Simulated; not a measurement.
# Gd3Al7Ag2, a composed functional: a self-consistent calculation at fixed positions

Program: an electronic-structure code (development build), plane waves with its own PAW datasets. The cell is a slab in vacuum. It was generated, and needn't be a real material.

## Input

Lengths are in Å, energies in eV and positions fractional. Keys for the starting density, mixing and convergence are left out.

```yaml
crystal:
  lattice:
    - [5.636674, 0.0, 0.0]
    - [-2.812271, -9.03093, 0.0]
    - [0.0, 0.0, 17.768111]
  atoms:
    - { symbol: Gd, position: [0.340336, 0.925816, 0.20595] }
    - { symbol: Gd, position: [0.56058, 0.33818, 0.249295] }
    - { symbol: Gd, position: [0.149066, 0.516617, 0.167467] }
    - { symbol: Al, position: [0.961012, 0.169971, 0.227425] }
    - { symbol: Al, position: [0.737802, 0.222055, 0.097832] }
    - { symbol: Al, position: [0.239914, 0.225434, 0.091483] }
    - { symbol: Al, position: [0.719282, 0.677462, 0.180715] }
    - { symbol: Al, position: [0.988601, 0.728939, 0.046214] }
    - { symbol: Al, position: [0.503792, 0.738472, 0.045445] }
    - { symbol: Al, position: [0.617932, 0.481671, 0.072269] }
    - { symbol: Ag, position: [0.372574, 0.999483, 0.025424] }
    - { symbol: Ag, position: [0.850374, 0.955435, 0.115513] }
kpoints:
  mp_grid: { grid: [4, 2, 1], shift: [0.5, 0.0, 0.0] }
magnetization:
  spin_polarized: false
scf:
  occupations: { method: fermi_dirac }
  lower_state_search: "off"
hamiltonian:
  pseudopotentials: { kind: paw }
  xc: { exchange: { rpbe: 0.75, b88: 0.25 }, correlation: pbesol }
basis:
  ecutwfc: 420
```

## Result

- Free energy: -47074.9428 eV per cell, -3922.9119 eV per atom (its zero depends on the PAW datasets)
- Energy extrapolated to zero smearing: -47073.6272 eV per cell
- Valence electrons: 113
- k-points at the start of the run: 4
- Spin: not polarised

Electrons near each atom are the smooth valence density's integral over a sphere (radii in Å: Gd 1.40, Al 1.40, Ag 1.40). The spheres may overlap, only waves up to 11 Å⁻¹ are summed, and the values aren't ionic charges.

| Atom | Electrons |
|---|---|
| Gd 1 | 15.76 |
| Gd 2 | 15.84 |
| Gd 3 | 15.86 |
| Al 4 | 1.93 |
| Al 5 | 1.99 |
| Al 6 | 1.96 |
| Al 7 | 2.02 |
| Al 8 | 1.94 |
| Al 9 | 1.95 |
| Al 10 | 2.04 |
| Ag 11 | 18.01 |
| Ag 12 | 18.15 |

Long-wave Fourier components of the smooth valence density, as its integral over the cell times exp(-iG·r), in electrons:

| h k l | d, Å | Re | Im |
|---|---|---|---|
| 0 0 1 | 17.768 | 60.8 | -76.8 |
| 0 1 0 | 9.031 | 22.8 | -0.10 |
| 0 0 2 | 8.884 | -16.4 | -59.0 |
| 0 1 1 | 8.051 | 20.3 | 2.53 |
| 0 1 -1 | 8.051 | 27.6 | 12.5 |
| 0 1 2 | 6.333 | 29.5 | -4.48 |
| 0 1 -2 | 6.333 | 12.0 | 23.4 |
| 0 0 3 | 5.923 | -22.3 | -2.54 |
| 1 0 0 | 5.382 | -14.3 | -13.4 |
| 1 -1 0 | 5.380 | -14.8 | -12.6 |
| 1 0 1 | 5.151 | -9.93 | -0.87 |
| 1 0 -1 | 5.151 | 3.72 | -16.8 |
| 1 -1 1 | 5.149 | -14.4 | 6.57 |
| 1 -1 -1 | 5.149 | -1.49 | -10.6 |

This state isn't known to be the ground state.
